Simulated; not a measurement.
# Ru4Er4Si4, PBE: a self-consistent calculation at fixed positions

Program: an electronic-structure code (development build), plane waves with its own PAW datasets. The cell is a known structure type with other elements put in, at an estimated volume. It was generated, and needn't be a real material.

## Input

Lengths are in Å, energies in eV and positions fractional. Keys for the starting density, mixing and convergence are left out.

```yaml
crystal:
  lattice:
    - [6.806941, 0.0, 0.0]
    - [0.0, 4.243147, 0.0]
    - [0.0, 0.0, 7.118749]
  atoms:
    - { symbol: Ru, position: [0.34547, 0.25, 0.43771] }
    - { symbol: Ru, position: [0.15453, 0.75, 0.93771] }
    - { symbol: Ru, position: [0.84547, 0.25, 0.06229] }
    - { symbol: Ru, position: [0.65453, 0.75, 0.56229] }
    - { symbol: Er, position: [0.00745, 0.25, 0.6919] }
    - { symbol: Er, position: [0.49255, 0.75, 0.1919] }
    - { symbol: Er, position: [0.50745, 0.25, 0.8081] }
    - { symbol: Er, position: [0.99255, 0.75, 0.3081] }
    - { symbol: Si, position: [0.20722, 0.25, 0.10653] }
    - { symbol: Si, position: [0.29278, 0.75, 0.60653] }
    - { symbol: Si, position: [0.70722, 0.25, 0.39347] }
    - { symbol: Si, position: [0.79278, 0.75, 0.89347] }
kpoints:
  mp_grid: { grid: [3, 4, 3], shift: [0.5, 0.0, 0.5] }
magnetization:
  spin_polarized: false
scf:
  occupations: { method: gaussian, width: 0.1094 }
  lower_state_search: "off"
hamiltonian:
  pseudopotentials: { kind: paw }
  xc: pbe
basis:
  ecutwfc: 420
```

## Result

- Free energy: -74409.4690 eV per cell, -6200.7891 eV per atom (its zero depends on the PAW datasets)
- Energy extrapolated to zero smearing: -74409.1800 eV per cell
- Valence electrons: 168
- k-points at the start of the run: 12
- Spin: not polarised

Electrons near each atom are the smooth valence density's integral over a sphere (radii in Å: Ru 1.40, Er 1.40, Si 1.40). The spheres may overlap, only waves up to 11 Å⁻¹ are summed, and the values aren't ionic charges.

| Atom | Electrons |
|---|---|
| Ru 1 | 15.36 |
| Ru 2 | 15.36 |
| Ru 3 | 15.36 |
| Ru 4 | 15.36 |
| Er 5 | 20.19 |
| Er 6 | 20.19 |
| Er 7 | 20.19 |
| Er 8 | 20.19 |
| Si 9 | 3.72 |
| Si 10 | 3.72 |
| Si 11 | 3.72 |
| Si 12 | 3.72 |

Long-wave Fourier components of the smooth valence density, as its integral over the cell times exp(-iG·r), in electrons:

| h k l | d, Å | Re | Im |
|---|---|---|---|
| 1 0 1 | 4.920 | 3.32 | 0.00 |
| 1 0 -1 | 4.920 | 3.32 | 0.00 |
| 0 1 1 | 3.645 | 39.4 | 0.00 |
| 0 1 -1 | 3.645 | -39.4 | 0.00 |
| 0 0 2 | 3.559 | -15.0 | 0.00 |
| 2 0 0 | 3.404 | 41.6 | 0.00 |
| 1 1 1 | 3.213 | 28.5 | 0.00 |
| 1 1 -1 | 3.213 | 28.5 | 0.00 |
| 1 -1 1 | 3.213 | -28.5 | 0.00 |
| 1 -1 -1 | 3.213 | -28.5 | 0.00 |
| 1 0 2 | 3.154 | 17.0 | 0.00 |
| 1 0 -2 | 3.154 | -17.0 | 0.00 |
| 2 0 1 | 3.071 | 17.7 | 0.00 |
| 2 0 -1 | 3.071 | -17.7 | 0.00 |

This state isn't known to be the ground state.
